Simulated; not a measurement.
# Nb2Br8, PBE: a self-consistent calculation at fixed positions

Program: an electronic-structure code (development build), plane waves with its own PAW datasets. The cell is strained, with displaced atoms. It was generated, and needn't be a real material.

## Input

Lengths are in Å, energies in eV and positions fractional. Keys for the starting density, mixing and convergence are left out.

```yaml
crystal:
  lattice:
    - [-0.177694, 7.340599, 0.143515]
    - [4.250799, -3.678891, 4.494929]
    - [4.507183, 3.465822, -4.556224]
  atoms:
    - { symbol: Nb, position: [0.223443, 0.028527, 0.003704] }
    - { symbol: Nb, position: [0.781356, 0.002082, 0.981567] }
    - { symbol: Br, position: [0.186652, 0.240275, 0.827466] }
    - { symbol: Br, position: [0.797859, 0.754155, 0.170867] }
    - { symbol: Br, position: [0.284228, 0.744615, 0.693758] }
    - { symbol: Br, position: [0.222371, 0.271618, 0.347597] }
    - { symbol: Br, position: [0.691479, 0.255212, 0.317471] }
    - { symbol: Br, position: [0.756172, 0.737077, 0.678482] }
    - { symbol: Br, position: [0.689788, 0.247735, 0.840333] }
    - { symbol: Br, position: [0.309481, 0.780482, 0.150953] }
kpoints:
  mp_grid: { grid: [3, 3, 3], shift: [0.5, 0.5, 0.0] }
magnetization:
  spin_polarized: false
scf:
  occupations: { method: fermi_dirac }
  lower_state_search: "off"
hamiltonian:
  pseudopotentials: { kind: paw }
  xc: pbe
basis:
  ecutwfc: 420
```

## Result

- Free energy: -31377.9411 eV per cell, -3137.7941 eV per atom (its zero depends on the PAW datasets)
- Energy extrapolated to zero smearing: -31377.9251 eV per cell
- Valence electrons: 82
- k-points at the start of the run: 14
- Spin: not polarised

Electrons near each atom are the smooth valence density's integral over a sphere (radii in Å: Nb 1.40, Br 1.40). The spheres may overlap, only waves up to 11 Å⁻¹ are summed, and the values aren't ionic charges.

| Atom | Electrons |
|---|---|
| Nb 1 | 11.15 |
| Nb 2 | 11.18 |
| Br 3 | 6.27 |
| Br 4 | 6.10 |
| Br 5 | 6.02 |
| Br 6 | 6.01 |
| Br 7 | 6.02 |
| Br 8 | 6.05 |
| Br 9 | 6.07 |
| Br 10 | 6.08 |

Long-wave Fourier components of the smooth valence density, as its integral over the cell times exp(-iG·r), in electrons:

| h k l | d, Å | Re | Im |
|---|---|---|---|
| 0 0 1 | 6.505 | 23.4 | 1.75 |
| 0 1 0 | 6.171 | 21.4 | -2.06 |
| 1 0 0 | 5.843 | 1.51 | -0.05 |
| 1 -1 0 | 5.749 | 5.41 | 0.03 |
| 1 -1 1 | 5.622 | -0.05 | 0.14 |
| 1 0 1 | 5.492 | 3.23 | 0.92 |
| 0 1 -1 | 4.593 | 20.9 | -1.07 |
| 0 1 1 | 4.369 | 18.2 | -0.03 |
| 1 0 -1 | 3.709 | 3.51 | -0.31 |
| 2 -1 1 | 3.665 | -14.5 | -1.56 |
| 1 -1 -1 | 3.624 | 4.81 | -0.40 |
| 1 -1 2 | 3.530 | 2.48 | 1.16 |
| 1 1 0 | 3.517 | 1.18 | -0.91 |
| 1 -2 1 | 3.479 | 3.49 | 2.16 |

This state isn't known to be the ground state.
